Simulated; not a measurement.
# Pt4In4Sc4, PBE with spin-orbit coupling: a self-consistent calculation at fixed positions

Program: an electronic-structure code (development build), plane waves with its own PAW datasets. The cell is a known structure type with other elements put in, at an estimated volume. It was generated, and needn't be a real material.

## Input

Lengths are in Å, energies in eV and positions fractional. Keys for the starting density, mixing and convergence are left out.

```yaml
crystal:
  lattice:
    - [6.949181, 0.0, 0.0]
    - [0.0, 4.173327, 0.0]
    - [0.0, 0.0, 7.976286]
  atoms:
    - { symbol: Pt, position: [0.2702, 0.25, 0.3759] }
    - { symbol: Pt, position: [0.2298, 0.75, 0.8759] }
    - { symbol: Pt, position: [0.7702, 0.25, 0.1241] }
    - { symbol: Pt, position: [0.7298, 0.75, 0.6241] }
    - { symbol: In, position: [0.1484, 0.25, 0.065] }
    - { symbol: In, position: [0.3516, 0.75, 0.565] }
    - { symbol: In, position: [0.6484, 0.25, 0.435] }
    - { symbol: In, position: [0.8516, 0.75, 0.935] }
    - { symbol: Sc, position: [0.0291, 0.25, 0.6787] }
    - { symbol: Sc, position: [0.4709, 0.75, 0.1787] }
    - { symbol: Sc, position: [0.5291, 0.25, 0.8213] }
    - { symbol: Sc, position: [0.9709, 0.75, 0.3213] }
kpoints:
  mp_grid: { grid: [3, 4, 3], shift: [0.5, 0.0, 0.5] }
magnetization:
  noncollinear: true
  spin_orbit: true
scf:
  occupations: { method: fermi_dirac }
hamiltonian:
  pseudopotentials: { kind: paw_fr }
  xc: pbe
basis:
  ecutwfc: 420
```

## Result

- Free energy: -81182.3194 eV per cell, -6765.1933 eV per atom (its zero depends on the PAW datasets)
- Energy extrapolated to zero smearing: -81182.1682 eV per cell
- Valence electrons: 168
- k-points at the start of the run: 12
- Spin: spinor wavefunctions, with every site's spin moment under 0.01 μB

Electrons near each atom are the smooth valence density's integral over a sphere (radii in Å: Pt 1.40, In 1.40, Sc 1.40). The spheres may overlap, only waves up to 11 Å⁻¹ are summed, and the values aren't ionic charges.

| Atom | Electrons |
|---|---|
| Pt 1 | 17.17 |
| Pt 2 | 17.17 |
| Pt 3 | 17.17 |
| Pt 4 | 17.17 |
| In 5 | 11.82 |
| In 6 | 11.82 |
| In 7 | 11.82 |
| In 8 | 11.82 |
| Sc 9 | 9.46 |
| Sc 10 | 9.46 |
| Sc 11 | 9.46 |
| Sc 12 | 9.46 |

Long-wave Fourier components of the smooth valence density, as the integral over the cell of the density times exp(-iG·r), in electrons:

| h k l | d, Å | Re | Im |
|---|---|---|---|
| 1 0 1 | 5.240 | 13.6 | 0.00 |
| 1 0 -1 | 5.240 | 13.6 | 0.00 |
| 0 0 2 | 3.988 | 6.77 | 0.00 |
| 0 1 1 | 3.698 | -23.7 | 0.00 |
| 0 1 -1 | 3.698 | 23.7 | 0.00 |
| 2 0 0 | 3.475 | -31.2 | 0.00 |
| 1 0 2 | 3.459 | 24.8 | 0.00 |
| 1 0 -2 | 3.459 | -24.8 | 0.00 |
| 1 1 1 | 3.264 | 11.2 | 0.00 |
| 1 1 -1 | 3.264 | 11.2 | 0.00 |
| 1 -1 1 | 3.264 | -11.2 | 0.00 |
| 1 -1 -1 | 3.264 | -11.2 | 0.00 |
| 2 0 1 | 3.186 | 4.55 | 0.00 |
| 2 0 -1 | 3.186 | -4.55 | 0.00 |

This state isn't known to be the ground state.
